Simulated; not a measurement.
# TmBi2MgO4, PBE: a self-consistent calculation at fixed positions

Program: an electronic-structure code (development build), plane waves with its own PAW datasets. The cell is a known structure type with other elements put in, then strained and with its atoms displaced. It was generated, and needn't be a real material.

## Input

Lengths are in Å, energies in eV and positions fractional. Keys for the starting density, mixing and convergence are left out.

```yaml
crystal:
  lattice:
    - [3.739982, 0.00837, -0.001111]
    - [0.00837, 3.686701, -0.034502]
    - [-0.002635, -0.081827, 8.759648]
  atoms:
    - { symbol: Tm, position: [0.973469, 0.966943, 0.003728] }
    - { symbol: Bi, position: [0.485156, 0.490302, 0.739588] }
    - { symbol: Bi, position: [0.514405, 0.490246, 0.262713] }
    - { symbol: Mg, position: [0.002638, 0.008817, 0.503427] }
    - { symbol: O, position: [0.485767, 0.0095, 0.855235] }
    - { symbol: O, position: [0.98616, 0.51617, 0.852321] }
    - { symbol: O, position: [0.503995, 0.986131, 0.158949] }
    - { symbol: O, position: [0.998806, 0.485802, 0.157643] }
kpoints:
  mp_grid: { grid: [5, 5, 2], shift: [0.5, 0.5, 0.0] }
magnetization:
  spin_polarized: false
scf:
  occupations: { method: fermi_dirac }
  lower_state_search: "off"
hamiltonian:
  pseudopotentials: { kind: paw }
  xc: pbe
basis:
  ecutwfc: 420
```

## Result

- Free energy: -41897.2462 eV per cell, -5237.1558 eV per atom (its zero depends on the PAW datasets)
- Energy extrapolated to zero smearing: -41897.0160 eV per cell
- Valence electrons: 87
- k-points at the start of the run: 26
- Spin: not polarised

Electrons near each atom are the smooth valence density's integral over a sphere (radii in Å: Tm 1.40, Bi 1.40, Mg 1.40, O 0.95). The spheres may overlap, only waves up to 11 Å⁻¹ are summed, and the values aren't ionic charges.

| Atom | Electrons |
|---|---|
| Tm 1 | 21.28 |
| Bi 2 | 13.09 |
| Bi 3 | 13.21 |
| Mg 4 | 8.86 |
| O 5 | 5.81 |
| O 6 | 5.83 |
| O 7 | 5.85 |
| O 8 | 5.83 |

Long-wave Fourier components of the smooth valence density, as its integral over the cell times exp(-iG·r), in electrons:

| h k l | d, Å | Re | Im |
|---|---|---|---|
| 0 0 1 | 8.758 | 23.7 | -0.79 |
| 0 0 2 | 4.379 | -1.16 | -0.39 |
| 1 0 0 | 3.740 | 6.13 | 2.92 |
| 0 1 0 | 3.686 | 6.01 | 2.24 |
| 1 0 -1 | 3.440 | 8.92 | 3.17 |
| 1 0 1 | 3.439 | 12.6 | 2.84 |
| 0 1 -1 | 3.421 | 10.8 | 4.39 |
| 0 1 1 | 3.375 | 10.5 | 3.77 |
| 0 0 3 | 2.920 | -5.11 | 1.25 |
| 0 1 -2 | 2.846 | 36.7 | 4.73 |
| 1 0 -2 | 2.845 | 36.5 | 3.70 |
| 1 0 2 | 2.843 | 36.6 | 1.09 |
| 0 1 2 | 2.795 | 36.1 | 2.40 |
| 1 1 0 | 2.631 | 17.1 | 4.97 |

This state isn't known to be the ground state.
